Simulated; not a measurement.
# La2Ge6, r2SCAN: a self-consistent calculation at fixed positions

Program: an electronic-structure code (development build), plane waves with its own PAW datasets. The cell is a known structure type with other elements put in, at an estimated volume. It was generated, and needn't be a real material.

## Input

Lengths are in Å, energies in eV and positions fractional. Keys for the starting density, mixing and convergence are left out.

```yaml
crystal:
  lattice:
    - [4.163438, 0.0, 0.0]
    - [2.081719, -10.671257, 0.0]
    - [0.0, 0.0, -4.036743]
  atoms:
    - { symbol: La, position: [0.4161, 0.1678, 0.75] }
    - { symbol: La, position: [0.5839, 0.8322, 0.25] }
    - { symbol: Ge, position: [0.0375, 0.925, 0.75] }
    - { symbol: Ge, position: [0.9625, 0.075, 0.25] }
    - { symbol: Ge, position: [0.8044, 0.3912, 0.75] }
    - { symbol: Ge, position: [0.1956, 0.6088, 0.25] }
    - { symbol: Ge, position: [0.697, 0.606, 0.75] }
    - { symbol: Ge, position: [0.303, 0.394, 0.25] }
kpoints:
  mp_grid: { grid: [5, 2, 5], shift: [0.0, 0.5, 0.5] }
magnetization:
  spin_polarized: false
scf:
  occupations: { method: fermi_dirac }
  lower_state_search: "off"
hamiltonian:
  pseudopotentials: { kind: paw }
  xc: r2scan
basis:
  ecutwfc: 500
```

## Result

- Free energy: -38350.3516 eV per cell, -4793.7939 eV per atom (its zero depends on the PAW datasets)
- Energy extrapolated to zero smearing: -38350.3102 eV per cell
- Valence electrons: 106
- k-points at the start of the run: 15
- Spin: not polarised

Electrons near each atom are the smooth valence density's integral over a sphere (radii in Å: La 1.40, Ge 1.40). The spheres may overlap, only waves up to 11 Å⁻¹ are summed, and the values aren't ionic charges.

| Atom | Electrons |
|---|---|
| La 1 | 8.32 |
| La 2 | 8.32 |
| Ge 3 | 13.10 |
| Ge 4 | 13.10 |
| Ge 5 | 12.90 |
| Ge 6 | 12.90 |
| Ge 7 | 12.91 |
| Ge 8 | 12.91 |

Long-wave Fourier components of the smooth valence density, as the integral over the cell of the density times exp(-iG·r), in electrons:

| h k l | d, Å | Re | Im |
|---|---|---|---|
| 0 1 0 | 10.671 | -8.20 | 0.00 |
| 0 2 0 | 5.336 | 17.2 | 0.00 |
| 1 0 0 | 4.086 | 11.5 | 0.00 |
| 1 1 0 | 4.086 | 11.5 | 0.00 |
| 0 1 1 | 3.776 | -0.05 | 0.00 |
| 0 1 -1 | 3.776 | 0.05 | 0.00 |
| 1 2 0 | 3.593 | 16.0 | 0.00 |
| 1 -1 0 | 3.593 | 16.0 | 0.00 |
| 0 3 0 | 3.557 | 11.7 | 0.00 |
| 0 2 1 | 3.219 | -9.03 | 0.00 |
| 0 2 -1 | 3.219 | 9.03 | 0.00 |
| 1 3 0 | 2.980 | 14.1 | 0.00 |
| 1 -2 0 | 2.980 | 14.1 | 0.00 |
| 1 0 1 | 2.872 | -27.5 | 0.00 |

This state isn't known to be the ground state.
